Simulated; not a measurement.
# Cr2FeMoO6, PBE: a self-consistent calculation at fixed positions

Program: an electronic-structure code (development build), plane waves with its own PAW datasets. The cell is a known structure type with other elements put in, at an estimated volume. It was generated, and needn't be a real material.

## Input

Lengths are in Å, energies in eV and positions fractional. Keys for the starting density, mixing and convergence are left out.

```yaml
crystal:
  lattice:
    - [0.0, 3.453142, 3.453142]
    - [3.453142, 0.0, 3.453142]
    - [3.453142, 3.453142, 0.0]
  atoms:
    - { symbol: Cr, position: [0.25, 0.25, 0.25] }
    - { symbol: Cr, position: [0.75, 0.75, 0.75] }
    - { symbol: Fe, position: [0.5, 0.5, 0.5] }
    - { symbol: Mo, position: [0.0, 0.0, 0.0] }
    - { symbol: O, position: [0.7568, 0.2432, 0.2432] }
    - { symbol: O, position: [0.2432, 0.7568, 0.2432] }
    - { symbol: O, position: [0.2432, 0.7568, 0.7568] }
    - { symbol: O, position: [0.7568, 0.2432, 0.7568] }
    - { symbol: O, position: [0.2432, 0.2432, 0.7568] }
    - { symbol: O, position: [0.7568, 0.7568, 0.2432] }
kpoints:
  mp_grid: { grid: [5, 5, 5], shift: [0.0, 0.0, 0.0] }
magnetization:
  spin_polarized: false
scf:
  occupations: { method: fermi_dirac }
  lower_state_search: "off"
hamiltonian:
  pseudopotentials: { kind: paw }
  xc: pbe
basis:
  ecutwfc: 420
```

## Result

- Free energy: -19578.9890 eV per cell, -1957.8989 eV per atom (its zero depends on the PAW datasets)
- Energy extrapolated to zero smearing: -19578.7060 eV per cell
- Valence electrons: 94
- k-points at the start of the run: 10
- Spin: not polarised

Electrons near each atom are the smooth valence density's integral over a sphere (radii in Å: Cr 1.40, Fe 1.40, Mo 1.40, O 0.95). The spheres may overlap, only waves up to 11 Å⁻¹ are summed, and the values aren't ionic charges.

| Atom | Electrons |
|---|---|
| Cr 1 | 13.01 |
| Cr 2 | 13.01 |
| Fe 3 | 19.00 |
| Mo 4 | 17.89 |
| O 5 | 6.06 |
| O 6 | 6.06 |
| O 7 | 6.06 |
| O 8 | 6.06 |
| O 9 | 6.06 |
| O 10 | 6.06 |

Long-wave Fourier components of the smooth valence density, as its integral over the cell times exp(-iG·r), in electrons:

| h k l | d, Å | Re | Im |
|---|---|---|---|
| 0 0 1 | 3.987 | -2.03 | 0.00 |
| 0 1 0 | 3.987 | -2.03 | 0.00 |
| 1 0 0 | 3.987 | -2.03 | 0.00 |
| 1 1 1 | 3.987 | -2.03 | 0.00 |
| 0 1 1 | 3.453 | 10.2 | 0.00 |
| 1 0 1 | 3.453 | 10.2 | 0.00 |
| 1 1 0 | 3.453 | 10.2 | 0.00 |
| 0 1 -1 | 2.442 | 24.6 | 0.00 |
| 1 0 -1 | 2.442 | 24.6 | 0.00 |
| 1 1 2 | 2.442 | 24.6 | 0.00 |
| 1 2 1 | 2.442 | 24.6 | 0.00 |
| 1 -1 0 | 2.442 | 24.6 | 0.00 |
| 2 1 1 | 2.442 | 24.6 | 0.00 |
| 0 1 2 | 2.082 | -4.32 | 0.00 |

This state isn't known to be the ground state.
